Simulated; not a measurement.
# Cd2Se2, r2SCAN: a self-consistent calculation at fixed positions

Program: an electronic-structure code (development build), plane waves with its own PAW datasets. The cell is disordered. It was generated, and needn't be a real material.

## Input

Lengths are in Å, energies in eV and positions fractional. Keys for the starting density, mixing and convergence are left out.

```yaml
crystal:
  lattice:
    - [5.459373, 0.090089, -0.88152]
    - [-0.260729, 4.381217, -0.340497]
    - [-0.145256, 0.929265, 5.260164]
  atoms:
    - { symbol: Cd, position: [0.620452, 0.584633, 0.709506] }
    - { symbol: Cd, position: [0.150425, 0.083564, 0.566078] }
    - { symbol: Se, position: [0.165127, 0.490479, 0.035796] }
    - { symbol: Se, position: [0.545891, 0.989026, 0.167587] }
kpoints:
  mp_grid: { grid: [4, 4, 4], shift: [0.5, 0.0, 0.0] }
magnetization:
  spin_polarized: false
scf:
  occupations: { method: cold, width: 0.0327 }
  lower_state_search: "off"
hamiltonian:
  pseudopotentials: { kind: paw }
  xc: r2scan
basis:
  ecutwfc: 500
```

## Result

- Free energy: -27491.1050 eV per cell, -6872.7762 eV per atom (its zero depends on the PAW datasets)
- Energy extrapolated to zero smearing: -27491.1049 eV per cell
- Valence electrons: 72
- k-points at the start of the run: 32
- Spin: not polarised

Electrons near each atom are the smooth valence density's integral over a sphere (radii in Å: Cd 1.40, Se 1.40). The spheres may overlap, only waves up to 11 Å⁻¹ are summed, and the values aren't ionic charges.

| Atom | Electrons |
|---|---|
| Cd 1 | 18.45 |
| Cd 2 | 18.45 |
| Se 3 | 14.69 |
| Se 4 | 14.69 |

Long-wave Fourier components of the smooth valence density, as its integral over the cell times exp(-iG·r), in electrons:

| h k l | d, Å | Re | Im |
|---|---|---|---|
| 1 0 0 | 5.439 | -8.74 | -10.2 |
| 0 0 1 | 5.232 | 0.41 | 8.34 |
| 0 1 0 | 4.380 | 0.06 | 0.23 |
| 1 0 -1 | 4.161 | -0.70 | -1.77 |
| 0 1 1 | 3.527 | -17.9 | -10.3 |
| 1 0 1 | 3.473 | -9.09 | 1.76 |
| 1 -1 0 | 3.432 | 11.1 | 5.39 |
| 1 1 0 | 3.391 | -12.5 | -16.1 |
| 0 1 -1 | 3.212 | -9.95 | 18.5 |
| 1 -1 -1 | 3.153 | -36.0 | -10.8 |
| 1 1 -1 | 2.897 | -34.3 | 10.5 |
| 1 1 1 | 2.797 | 8.22 | 38.3 |
| 2 0 0 | 2.720 | 0.35 | -38.7 |
| 1 -1 1 | 2.651 | -12.7 | 40.8 |

This state isn't known to be the ground state.
